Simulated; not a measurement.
# Ag4Y4, r2SCAN: a self-consistent calculation at fixed positions

Program: an electronic-structure code (development build), plane waves with its own PAW datasets. The cell is strained, with displaced atoms. It was generated, and needn't be a real material.

## Input

Lengths are in Å, energies in eV and positions fractional. Keys for the starting density, mixing and convergence are left out.

```yaml
crystal:
  lattice:
    - [7.241892, 0.029198, -0.011206]
    - [0.029198, 7.169628, -0.038102]
    - [-0.005603, -0.019051, 3.621284]
  atoms:
    - { symbol: Ag, position: [0.009981, 0.011809, 0.980261] }
    - { symbol: Ag, position: [0.013116, 0.496755, 0.958889] }
    - { symbol: Ag, position: [0.519279, 0.966438, 0.974138] }
    - { symbol: Ag, position: [0.50421, 0.484937, 0.015616] }
    - { symbol: "Y", position: [0.209151, 0.235643, 0.56136] }
    - { symbol: "Y", position: [0.265726, 0.754023, 0.467385] }
    - { symbol: "Y", position: [0.736419, 0.268249, 0.469087] }
    - { symbol: "Y", position: [0.73843, 0.776117, 0.472695] }
kpoints:
  mp_grid: { grid: [3, 3, 5], shift: [0.0, 0.0, 0.5] }
magnetization:
  spin_polarized: false
scf:
  occupations: { method: fermi_dirac }
  lower_state_search: "off"
hamiltonian:
  pseudopotentials: { kind: paw }
  xc: r2scan
basis:
  ecutwfc: 500
```

## Result

- Free energy: -45856.3264 eV per cell, -5732.0408 eV per atom (its zero depends on the PAW datasets)
- Energy extrapolated to zero smearing: -45856.2429 eV per cell
- Valence electrons: 120
- k-points at the start of the run: 23
- Spin: not polarised

Electrons near each atom are the smooth valence density's integral over a sphere (radii in Å: Ag 1.40, Y 1.40). The spheres may overlap, only waves up to 11 Å⁻¹ are summed, and the values aren't ionic charges.

| Atom | Electrons |
|---|---|
| Ag 1 | 18.23 |
| Ag 2 | 18.17 |
| Ag 3 | 18.25 |
| Ag 4 | 18.17 |
| Y 5 | 8.89 |
| Y 6 | 8.81 |
| Y 7 | 8.82 |
| Y 8 | 8.86 |

Long-wave Fourier components of the smooth valence density, as the integral over the cell of the density times exp(-iG·r), in electrons:

| h k l | d, Å | Re | Im |
|---|---|---|---|
| 1 0 0 | 7.242 | 0.01 | 0.33 |
| 0 1 0 | 7.169 | 1.19 | 0.32 |
| 1 1 0 | 5.115 | 0.36 | -4.87 |
| 1 -1 0 | 5.074 | 0.70 | 7.47 |
| 0 0 1 | 3.621 | 31.8 | 5.14 |
| 2 0 0 | 3.621 | 32.2 | -12.2 |
| 0 2 0 | 3.585 | 30.7 | 9.64 |
| 0 1 -1 | 3.246 | -3.66 | -1.84 |
| 1 0 -1 | 3.243 | -3.28 | -5.53 |
| 2 1 0 | 3.243 | -4.98 | -2.59 |
| 1 0 1 | 3.235 | 2.90 | 4.62 |
| 1 2 0 | 3.223 | -3.26 | -9.83 |
| 2 -1 0 | 3.222 | 2.09 | -1.72 |
| 0 1 1 | 3.219 | 1.75 | 1.72 |

This state isn't known to be the ground state.
